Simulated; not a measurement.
# Ir5Th, PBE: a self-consistent calculation at fixed positions

Program: an electronic-structure code (development build), plane waves with its own PAW datasets. The cell is disordered. It was generated, and needn't be a real material.

## Input

Lengths are in Å, energies in eV and positions fractional. Keys for the starting density, mixing and convergence are left out.

```yaml
crystal:
  lattice:
    - [5.0189, -0.577212, -0.459058]
    - [0.93833, 4.94058, 0.629889]
    - [-0.107783, 0.78944, 4.77211]
  atoms:
    - { symbol: Ir, position: [0.810181, 0.440588, 0.287573] }
    - { symbol: Ir, position: [0.272235, 0.838206, 0.37284] }
    - { symbol: Ir, position: [0.924325, 0.821321, 0.815785] }
    - { symbol: Ir, position: [0.451412, 0.761626, 0.920063] }
    - { symbol: Ir, position: [0.756782, 0.952176, 0.265416] }
    - { symbol: Th, position: [0.206891, 0.306798, 0.805238] }
kpoints:
  mp_grid: { grid: [4, 4, 4], shift: [0.5, 0.5, 0.0] }
magnetization:
  spin_polarized: false
scf:
  occupations: { method: fermi_dirac }
  lower_state_search: "off"
hamiltonian:
  pseudopotentials: { kind: paw }
  xc: pbe
basis:
  ecutwfc: 420
```

## Result

- Free energy: -72909.5037 eV per cell, -12151.5840 eV per atom (its zero depends on the PAW datasets)
- Energy extrapolated to zero smearing: -72909.3952 eV per cell
- Valence electrons: 97
- k-points at the start of the run: 32
- Spin: not polarised

Electrons near each atom are the smooth valence density's integral over a sphere (radii in Å: Ir 1.40, Th 1.40). The spheres may overlap, only waves up to 11 Å⁻¹ are summed, and the values aren't ionic charges.

| Atom | Electrons |
|---|---|
| Ir 1 | 16.04 |
| Ir 2 | 16.03 |
| Ir 3 | 16.16 |
| Ir 4 | 16.41 |
| Ir 5 | 16.21 |
| Th 6 | 8.71 |

Long-wave Fourier components of the smooth valence density, as its integral over the cell times exp(-iG·r), in electrons:

| h k l | d, Å | Re | Im |
|---|---|---|---|
| 1 0 0 | 5.004 | 4.98 | 7.70 |
| 0 1 0 | 4.844 | 11.8 | 29.6 |
| 0 0 1 | 4.593 | 5.75 | -10.5 |
| 0 1 1 | 3.950 | -4.83 | 4.89 |
| 1 0 -1 | 3.676 | -20.7 | -0.35 |
| 1 1 0 | 3.672 | 2.94 | -7.22 |
| 1 -1 0 | 3.316 | -5.47 | 4.16 |
| 1 -1 -1 | 3.176 | 11.1 | -8.76 |
| 1 0 1 | 3.152 | 8.75 | 3.32 |
| 1 1 1 | 3.030 | -13.9 | -4.24 |
| 0 1 -1 | 2.937 | 3.80 | 6.59 |
| 1 1 -1 | 2.730 | 4.65 | 6.06 |
| 2 0 0 | 2.502 | -12.5 | 18.3 |
| 0 2 1 | 2.454 | -1.72 | -21.9 |

This state isn't known to be the ground state.
